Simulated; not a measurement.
# O7Sr5, r2SCAN: a self-consistent calculation at fixed positions

Program: an electronic-structure code (development build), plane waves with its own PAW datasets. The system is an isolated atom, molecule or cluster in a periodic box.

## Input

Lengths are in Å, energies in eV and positions fractional. Keys for the starting density, mixing and convergence are left out.

```yaml
crystal:
  lattice:
    - [16.065768, 0.0, 0.0]
    - [0.0, 14.986744, 0.0]
    - [0.0, 0.0, 15.006616]
  atoms:
    - { symbol: O, position: [0.466368183, 0.326223449, 0.517472037] }
    - { symbol: Sr, position: [0.304313339, 0.544264579, 0.4395725] }
    - { symbol: O, position: [0.40940935, 0.634509601, 0.515204201] }
    - { symbol: O, position: [0.426815904, 0.471480591, 0.38446301] }
    - { symbol: Sr, position: [0.486010856, 0.673776551, 0.660173149] }
    - { symbol: Sr, position: [0.496546735, 0.497566935, 0.527440181] }
    - { symbol: O, position: [0.437531912, 0.490784884, 0.674208531] }
    - { symbol: O, position: [0.572156039, 0.615941163, 0.400698278] }
    - { symbol: O, position: [0.605950811, 0.586310808, 0.608972882] }
    - { symbol: O, position: [0.624976561, 0.424459872, 0.4706639] }
    - { symbol: Sr, position: [0.695686661, 0.44593279, 0.618741075] }
    - { symbol: Sr, position: [0.573288977, 0.477584482, 0.325791469] }
kpoints:
  mp_grid: { grid: [1, 1, 1], shift: [0.0, 0.0, 0.0] }
magnetization:
  spin_polarized: false
scf:
  occupations: { method: fermi_dirac }
  lower_state_search: "off"
hamiltonian:
  pseudopotentials: { kind: paw }
  xc: r2scan
basis:
  ecutwfc: 500
```

## Result

- Free energy: -21745.7309 eV per cell, -1812.1442 eV per atom (its zero depends on the PAW datasets)
- Energy extrapolated to zero smearing: -21745.3807 eV per cell
- Valence electrons: 92
- k-points at the start of the run: 1
- Spin: not polarised

Electrons near each atom are the smooth valence density's integral over a sphere (radii in Å: O 0.95, Sr 1.40). The spheres may overlap, only waves up to 11 Å⁻¹ are summed, and the values aren't ionic charges.

| Atom | Electrons |
|---|---|
| O 1 | 5.25 |
| Sr 2 | 8.04 |
| O 3 | 5.50 |
| O 4 | 5.52 |
| Sr 5 | 7.99 |
| Sr 6 | 8.18 |
| O 7 | 5.37 |
| O 8 | 5.36 |
| O 9 | 5.50 |
| O 10 | 5.50 |
| Sr 11 | 7.97 |
| Sr 12 | 8.08 |

Long-wave Fourier components of the smooth valence density, as its integral over the cell times exp(-iG·r), in electrons:

| h k l | d, Å | Re | Im |
|---|---|---|---|
| 1 0 0 | 16.066 | -71.2 | 4.17 |
| 0 0 1 | 15.007 | -69.9 | 5.73 |
| 0 1 0 | 14.987 | -75.1 | 8.40 |
| 1 0 1 | 10.967 | 49.8 | -5.85 |
| 1 0 -1 | 10.967 | 57.0 | 2.91 |
| 1 1 0 | 10.959 | 61.6 | -12.2 |
| 1 -1 0 | 10.959 | 51.8 | 3.35 |
| 0 1 1 | 10.604 | 51.6 | -6.59 |
| 0 1 -1 | 10.604 | 61.9 | -3.23 |
| 1 1 1 | 8.850 | -36.7 | 7.53 |
| 1 1 -1 | 8.850 | -56.5 | 4.80 |
| 1 -1 1 | 8.850 | -40.0 | -2.27 |
| 1 -1 -1 | 8.850 | -35.4 | -2.05 |
| 2 0 0 | 8.033 | 30.5 | -4.22 |

This state isn't known to be the ground state.
